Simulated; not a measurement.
# WZn, r2SCAN: a self-consistent calculation at fixed positions

Program: an electronic-structure code (development build), plane waves with its own PAW datasets. The cell is a known structure type with other elements put in, then strained and with its atoms displaced. It was generated, and needn't be a real material.

## Input

Lengths are in Å, energies in eV and positions fractional. Keys for the starting density, mixing and convergence are left out.

```yaml
crystal:
  lattice:
    - [0.19571, 2.26204, 2.304907]
    - [2.367416, 0.082055, 2.418562]
    - [2.388538, 2.396817, 0.060933]
  atoms:
    - { symbol: W, position: [0.538678, 0.497566, 0.481527] }
    - { symbol: Zn, position: [0.986887, 0.033052, 0.002702] }
kpoints:
  mp_grid: { grid: [7, 7, 7], shift: [0.0, 0.0, 0.5] }
magnetization:
  spin_polarized: false
scf:
  occupations: { method: fermi_dirac }
  lower_state_search: "off"
hamiltonian:
  pseudopotentials: { kind: paw }
  xc: r2scan
basis:
  ecutwfc: 500
```

## Result

- Free energy: -13718.7045 eV per cell, -6859.3522 eV per atom (its zero depends on the PAW datasets)
- Energy extrapolated to zero smearing: -13718.6911 eV per cell
- Valence electrons: 26
- k-points at the start of the run: 172
- Spin: not polarised

Electrons near each atom are the smooth valence density's integral over a sphere (radii in Å: W 1.40, Zn 1.40). The spheres may overlap, only waves up to 11 Å⁻¹ are summed, and the values aren't ionic charges.

| Atom | Electrons |
|---|---|
| W 1 | 13.06 |
| Zn 2 | 13.21 |

Long-wave Fourier components of the smooth valence density, as its integral over the cell times exp(-iG·r), in electrons:

| h k l | d, Å | Re | Im |
|---|---|---|---|
| 1 1 1 | 2.784 | 1.30 | -0.40 |
| 0 0 1 | 2.689 | 1.53 | -0.88 |
| 0 1 0 | 2.651 | 1.37 | -1.72 |
| 1 0 0 | 2.483 | 1.95 | 2.01 |
| 1 1 0 | 2.326 | 12.1 | -2.05 |
| 1 0 1 | 2.280 | 11.9 | -0.16 |
| 0 1 1 | 2.267 | 11.7 | -0.93 |
| 1 1 2 | 1.691 | 7.94 | -0.85 |
| 1 2 1 | 1.690 | 7.69 | -2.11 |
| 0 1 -1 | 1.652 | 7.63 | -1.25 |
| 2 1 1 | 1.605 | 7.25 | -1.10 |
| 1 0 -1 | 1.564 | 6.93 | -0.24 |
| 1 -1 0 | 1.536 | 6.59 | 0.89 |
| 1 2 2 | 1.436 | 2.62 | -1.63 |

This state isn't known to be the ground state.
